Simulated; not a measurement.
# Cs2NaScCl6, HSE06: a self-consistent calculation at fixed positions

Program: an electronic-structure code (development build), plane waves with its own PAW datasets. The cell is a known structure type with other elements put in, then strained and with its atoms displaced. It was generated, and needn't be a real material.

## Input

Lengths are in Å, energies in eV and positions fractional. Keys for the starting density, mixing and convergence are left out.

```yaml
crystal:
  lattice:
    - [-0.001233, 5.209519, 5.230866]
    - [5.217979, 0.004952, 5.224681]
    - [5.222141, 5.207497, 0.00079]
  atoms:
    - { symbol: Cs, position: [0.243258, 0.252614, 0.258192] }
    - { symbol: Cs, position: [0.747832, 0.745958, 0.755084] }
    - { symbol: Na, position: [0.49885, 0.49893, 0.497072] }
    - { symbol: Sc, position: [0.007091, 0.996238, 0.996331] }
    - { symbol: Cl, position: [0.233699, 0.766255, 0.772228] }
    - { symbol: Cl, position: [0.773843, 0.234841, 0.762966] }
    - { symbol: Cl, position: [0.771516, 0.227466, 0.235471] }
    - { symbol: Cl, position: [0.234953, 0.770613, 0.22975] }
    - { symbol: Cl, position: [0.769501, 0.770537, 0.22317] }
    - { symbol: Cl, position: [0.226349, 0.228896, 0.770967] }
kpoints:
  mp_grid: { grid: [2, 2, 2], shift: [0, 0, 0] }
magnetization:
  spin_polarized: false
scf:
  occupations: { method: fermi_dirac, width: 0.0424 }
hamiltonian:
  pseudopotentials: { kind: paw }
  xc: hse06
basis:
  ecutwfc: 420
```

## Result

The hybrid ran on the mesh above. Its free energy and density were then corrected to a 3×3×3 mesh, by adding the change that a PBE run showed between the two meshes.

- Free energy: -21476.5039 eV per cell, -2147.6504 eV per atom (its zero depends on the PAW datasets)
- Valence electrons: 80
- k-points at the start of the run: 8
- Spin: not polarised

Electrons near each atom are the smooth valence density's integral over a sphere (radii in Å: Cs 1.40, Na 1.40, Sc 1.40, Cl 1.28). The spheres may overlap, only waves up to 11 Å⁻¹ are summed, and the values aren't ionic charges.

| Atom | Electrons |
|---|---|
| Cs 1 | 6.69 |
| Cs 2 | 6.69 |
| Na 3 | 8.23 |
| Sc 4 | 9.76 |
| Cl 5 | 6.30 |
| Cl 6 | 6.29 |
| Cl 7 | 6.29 |
| Cl 8 | 6.30 |
| Cl 9 | 6.29 |
| Cl 10 | 6.31 |

Long-wave Fourier components of the smooth valence density, as its integral over the cell times exp(-iG·r), in electrons:

| h k l | d, Å | Re | Im |
|---|---|---|---|
| 1 0 0 | 6.029 | 5.78 | -0.46 |
| 1 1 1 | 6.027 | 5.48 | -0.25 |
| 0 0 1 | 6.026 | 5.39 | 0.07 |
| 0 1 0 | 6.019 | 5.18 | 0.15 |
| 1 1 0 | 5.227 | 16.2 | -1.10 |
| 0 1 1 | 5.221 | 16.1 | 1.40 |
| 1 0 1 | 5.206 | 16.1 | 0.13 |
| 1 0 -1 | 3.696 | 14.3 | -0.47 |
| 1 2 1 | 3.692 | 14.2 | -0.22 |
| 2 1 1 | 3.691 | 14.2 | -0.18 |
| 1 1 2 | 3.687 | 14.1 | 0.98 |
| 0 1 -1 | 3.686 | 14.2 | 1.20 |
| 1 -1 0 | 3.685 | 14.2 | 0.21 |
| 2 1 0 | 3.153 | -1.51 | -0.75 |

This state isn't known to be the ground state.
